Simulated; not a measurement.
# YNiPb, a composed functional: a self-consistent calculation at fixed positions

Program: an electronic-structure code (development build), plane waves with its own PAW datasets. The cell is a known structure type with other elements put in, then strained and with its atoms displaced. It was generated, and needn't be a real material.

## Input

Lengths are in Å, energies in eV and positions fractional. Keys for the starting density, mixing and convergence are left out.

```yaml
crystal:
  lattice:
    - [-0.026039, 3.300694, 3.282217]
    - [3.291731, -0.003227, 3.259404]
    - [3.287232, 3.273382, 0.001272]
  atoms:
    - { symbol: "Y", position: [0.421898, 0.553458, 0.572233] }
    - { symbol: Ni, position: [0.204668, 0.304615, 0.319124] }
    - { symbol: Pb, position: [0.960683, 0.957386, 0.123638] }
kpoints:
  mp_grid: { grid: [5, 5, 5], shift: [0.0, 0.0, 0.5] }
magnetization:
  spin_polarized: false
scf:
  occupations: { method: fermi_dirac }
  lower_state_search: "off"
hamiltonian:
  pseudopotentials: { kind: paw }
  xc: { exchange: r2scan, correlation: pbesol }
basis:
  ecutwfc: 500
```

## Result

- Free energy: -21652.7035 eV per cell, -7217.5678 eV per atom (its zero depends on the PAW datasets)
- Energy extrapolated to zero smearing: -21652.6584 eV per cell
- Valence electrons: 43
- k-points at the start of the run: 63
- Spin: not polarised

Electrons near each atom are the smooth valence density's integral over a sphere (radii in Å: Y 1.40, Ni 1.38, Pb 1.40). The spheres may overlap, only waves up to 11 Å⁻¹ are summed, and the values aren't ionic charges.

| Atom | Electrons |
|---|---|
| Y 1 | 8.86 |
| Ni 2 | 17.69 |
| Pb 3 | 12.24 |

Long-wave Fourier components of the smooth valence density, as its integral over the cell times exp(-iG·r), in electrons:

| h k l | d, Å | Re | Im |
|---|---|---|---|
| 1 0 0 | 3.825 | 7.45 | -15.3 |
| 0 1 0 | 3.789 | -2.32 | -9.56 |
| 1 1 1 | 3.785 | 9.83 | 12.8 |
| 0 0 1 | 3.783 | -5.62 | -17.3 |
| 0 1 1 | 3.302 | 1.10 | 1.89 |
| 1 0 1 | 3.288 | -1.27 | -1.81 |
| 1 1 0 | 3.270 | -1.43 | 5.74 |
| 1 -1 0 | 2.341 | 17.5 | 9.60 |
| 1 0 -1 | 2.331 | 13.9 | 15.5 |
| 2 1 1 | 2.327 | 20.6 | -1.80 |
| 1 1 2 | 2.320 | 12.5 | -16.6 |
| 1 2 1 | 2.316 | 16.2 | -10.9 |
| 0 1 -1 | 2.310 | 18.0 | 6.12 |
| 1 -1 -1 | 1.999 | -6.88 | 5.21 |

This state isn't known to be the ground state.
